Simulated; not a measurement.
# Rb2O6Pt, PBEsol: a self-consistent calculation at fixed positions

Program: an electronic-structure code (development build), plane waves with its own PAW datasets. The cell is a known structure type with other elements put in, at an estimated volume, with no exact symmetry. It was generated, and needn't be a real material.

## Input

Lengths are in Å, energies in eV and positions fractional. Keys for the starting density, mixing and convergence are left out.

```yaml
crystal:
  lattice:
    - [-0.25588553, 4.24905904, 4.07792048]
    - [4.12389605, -0.2300184, 4.05205435]
    - [4.22566439, 4.32496125, -0.33178673]
  atoms:
    - { symbol: Rb, position: [0.248097, 0.342864, 0.235479] }
    - { symbol: Rb, position: [0.755293, 0.769086, 0.729018] }
    - { symbol: O, position: [0.232091, 0.269161, 0.761598] }
    - { symbol: O, position: [0.744339, 0.776988, 0.255989] }
    - { symbol: O, position: [0.812746, 0.27766, 0.196289] }
    - { symbol: O, position: [0.217126, 0.717432, 0.801429] }
    - { symbol: O, position: [0.271682, 0.713924, 0.23163] }
    - { symbol: O, position: [0.787155, 0.244911, 0.782279] }
    - { symbol: Pt, position: [0.995837, 0.028211, 0.959557] }
kpoints:
  mp_grid: { grid: [4, 4, 4], shift: [0.0, 0.0, 0.0] }
magnetization:
  spin_polarized: false
scf:
  occupations: { method: cold, width: 0.2656 }
  lower_state_search: "off"
hamiltonian:
  pseudopotentials: { kind: paw }
  xc: pbesol
basis:
  ecutwfc: 420
```

## Result

- Free energy: -22166.1969 eV per cell, -2462.9108 eV per atom (its zero depends on the PAW datasets)
- Energy extrapolated to zero smearing: -22166.1938 eV per cell
- Valence electrons: 72
- k-points at the start of the run: 36
- Spin: not polarised

Electrons near each atom are the smooth valence density's integral over a sphere (radii in Å: Rb 1.40, O 0.95, Pt 1.40). The spheres may overlap, only waves up to 11 Å⁻¹ are summed, and the values aren't ionic charges.

| Atom | Electrons |
|---|---|
| Rb 1 | 7.56 |
| Rb 2 | 7.47 |
| O 3 | 5.36 |
| O 4 | 5.28 |
| O 5 | 5.33 |
| O 6 | 5.35 |
| O 7 | 5.30 |
| O 8 | 5.65 |
| Pt 9 | 17.42 |

Long-wave Fourier components of the smooth valence density, as its integral over the cell times exp(-iG·r), in electrons:

| h k l | d, Å | Re | Im |
|---|---|---|---|
| 0 0 1 | 5.173 | 19.2 | 3.48 |
| 1 0 0 | 5.051 | 18.8 | -0.03 |
| 0 1 0 | 5.001 | 8.47 | -1.65 |
| 1 1 1 | 4.660 | 18.5 | 0.42 |
| 1 0 1 | 4.391 | 12.0 | 4.13 |
| 0 1 1 | 4.289 | 12.1 | 2.32 |
| 1 1 0 | 4.212 | 11.4 | 1.50 |
| 0 1 -1 | 3.157 | 7.76 | -9.17 |
| 1 0 -1 | 3.142 | 12.1 | -5.22 |
| 1 -1 0 | 3.131 | 10.1 | 10.8 |
| 1 1 2 | 3.009 | 10.1 | 2.70 |
| 2 1 1 | 2.934 | 9.13 | 0.75 |
| 1 2 1 | 2.884 | 7.68 | -1.77 |
| 1 -1 1 | 2.696 | 7.48 | 5.42 |

This state isn't known to be the ground state.
